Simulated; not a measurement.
# Sb2FeDy6, PBE: a self-consistent calculation at fixed positions

Program: an electronic-structure code (development build), plane waves with its own PAW datasets. The cell is strained, with displaced atoms. It was generated, and needn't be a real material.

## Input

Lengths are in Å, energies in eV and positions fractional. Keys for the starting density, mixing and convergence are left out.

```yaml
crystal:
  lattice:
    - [4.199785, 7.232121, 0.009225]
    - [-4.045721, 7.143172, 0.068425]
    - [-0.030196, 0.022867, 4.16776]
  atoms:
    - { symbol: Sb, position: [0.338134, 0.31566, 0.998478] }
    - { symbol: Sb, position: [0.676729, 0.665492, 0.999014] }
    - { symbol: Fe, position: [0.00236, 0.007118, 0.53426] }
    - { symbol: Dy, position: [0.612102, 0.400251, 0.472614] }
    - { symbol: Dy, position: [0.408597, 0.021144, 0.513263] }
    - { symbol: Dy, position: [0.00588, 0.609606, 0.469394] }
    - { symbol: Dy, position: [0.220645, 0.713984, 0.011198] }
    - { symbol: Dy, position: [0.777967, 0.98901, 0.996929] }
    - { symbol: Dy, position: [0.976513, 0.226698, 0.030751] }
kpoints:
  mp_grid: { grid: [3, 3, 4], shift: [0.0, 0.5, 0.5] }
magnetization:
  spin_polarized: false
scf:
  occupations: { method: fermi_dirac }
  lower_state_search: "off"
hamiltonian:
  pseudopotentials: { kind: paw }
  xc: pbe
basis:
  ecutwfc: 420
```

## Result

- Free energy: -81064.4632 eV per cell, -9007.1626 eV per atom (its zero depends on the PAW datasets)
- Energy extrapolated to zero smearing: -81062.2502 eV per cell
- Valence electrons: 166
- k-points at the start of the run: 18
- Spin: not polarised

Electrons near each atom are the smooth valence density's integral over a sphere (radii in Å: Sb 1.40, Fe 1.40, Dy 1.40). The spheres may overlap, only waves up to 11 Å⁻¹ are summed, and the values aren't ionic charges.

| Atom | Electrons |
|---|---|
| Sb 1 | 13.31 |
| Sb 2 | 13.22 |
| Fe 3 | 15.61 |
| Dy 4 | 17.89 |
| Dy 5 | 17.87 |
| Dy 6 | 17.94 |
| Dy 7 | 18.01 |
| Dy 8 | 18.03 |
| Dy 9 | 18.03 |

Long-wave Fourier components of the smooth valence density, as its integral over the cell times exp(-iG·r), in electrons:

| h k l | d, Å | Re | Im |
|---|---|---|---|
| 1 0 0 | 7.218 | 15.5 | 4.34 |
| 1 1 0 | 7.186 | 11.9 | 9.74 |
| 0 1 0 | 7.085 | 8.78 | -1.92 |
| 2 1 0 | 4.181 | 22.4 | 10.5 |
| 0 0 1 | 4.167 | 9.58 | -4.96 |
| 1 -1 0 | 4.122 | 3.87 | -5.25 |
| 1 2 0 | 4.104 | -12.1 | -6.49 |
| 1 1 1 | 3.623 | 3.87 | 4.43 |
| 0 1 1 | 3.621 | -1.66 | 10.3 |
| 1 0 -1 | 3.620 | 3.90 | 3.98 |
| 2 0 0 | 3.609 | 11.1 | 2.49 |
| 1 0 1 | 3.598 | 6.57 | -0.17 |
| 2 2 0 | 3.593 | 13.5 | -1.46 |
| 1 1 -1 | 3.588 | 4.27 | 5.49 |

This state isn't known to be the ground state.
